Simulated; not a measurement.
# CdHgSe2, B3LYP: a self-consistent calculation at fixed positions

Program: an electronic-structure code (development build), plane waves with its own PAW datasets. The cell is a known structure type with other elements put in, at an estimated volume. It was generated, and needn't be a real material.

## Input

Lengths are in Å, energies in eV and positions fractional. Keys for the starting density, mixing and convergence are left out.

```yaml
crystal:
  lattice:
    - [1.889049, 3.271927, 0.0]
    - [-1.889049, 3.271927, 0.0]
    - [0.0, 0.0, 7.05867]
  atoms:
    - { symbol: Cd, position: [0.0, 0.0, 0.0] }
    - { symbol: Hg, position: [0.0, 0.0, 0.5] }
    - { symbol: Se, position: [0.3333, 0.3334, 0.245] }
    - { symbol: Se, position: [0.6667, 0.6666, 0.755] }
kpoints:
  mp_grid: { grid: [3, 3, 2], shift: [0, 0, 0] }
magnetization:
  spin_polarized: false
scf:
  occupations: { method: methfessel_paxton, width: 0.0415 }
hamiltonian:
  pseudopotentials: { kind: paw }
  xc: b3lyp
basis:
  ecutwfc: 420
```

## Result

The hybrid ran on the mesh above. Its free energy and density were then corrected to a 6×6×3 mesh, by adding the change that a BLYP run showed between the two meshes.

- Free energy: -33055.3240 eV per cell, -8263.8310 eV per atom (its zero depends on the PAW datasets)
- Valence electrons: 72
- k-points at the start of the run: 8
- Spin: not polarised

Electrons near each atom are the smooth valence density's integral over a sphere (radii in Å: Cd 1.40, Hg 1.40, Se 1.40). The spheres may overlap, only waves up to 11 Å⁻¹ are summed, and the values aren't ionic charges.

| Atom | Electrons |
|---|---|
| Cd 1 | 18.69 |
| Hg 2 | 18.52 |
| Se 3 | 15.05 |
| Se 4 | 15.05 |

Long-wave Fourier components of the smooth valence density, as its integral over the cell times exp(-iG·r), in electrons:

| h k l | d, Å | Re | Im |
|---|---|---|---|
| 0 0 1 | 7.059 | 1.14 | 0.00 |
| 0 0 2 | 3.529 | 4.80 | 0.00 |
| 0 1 0 | 3.272 | 16.0 | 0.00 |
| 1 0 0 | 3.272 | 16.1 | 0.00 |
| 1 1 0 | 3.272 | 16.1 | 0.00 |
| 0 1 1 | 2.969 | -18.1 | 0.00 |
| 0 1 -1 | 2.969 | 19.4 | 0.00 |
| 1 0 1 | 2.969 | -18.1 | 0.00 |
| 1 0 -1 | 2.969 | 19.4 | 0.00 |
| 1 1 1 | 2.969 | 19.4 | 0.00 |
| 1 1 -1 | 2.969 | -18.1 | 0.00 |
| 0 1 2 | 2.399 | 29.5 | 0.00 |
| 0 1 -2 | 2.399 | 31.5 | 0.00 |
| 1 0 2 | 2.399 | 29.5 | 0.00 |

This state isn't known to be the ground state.
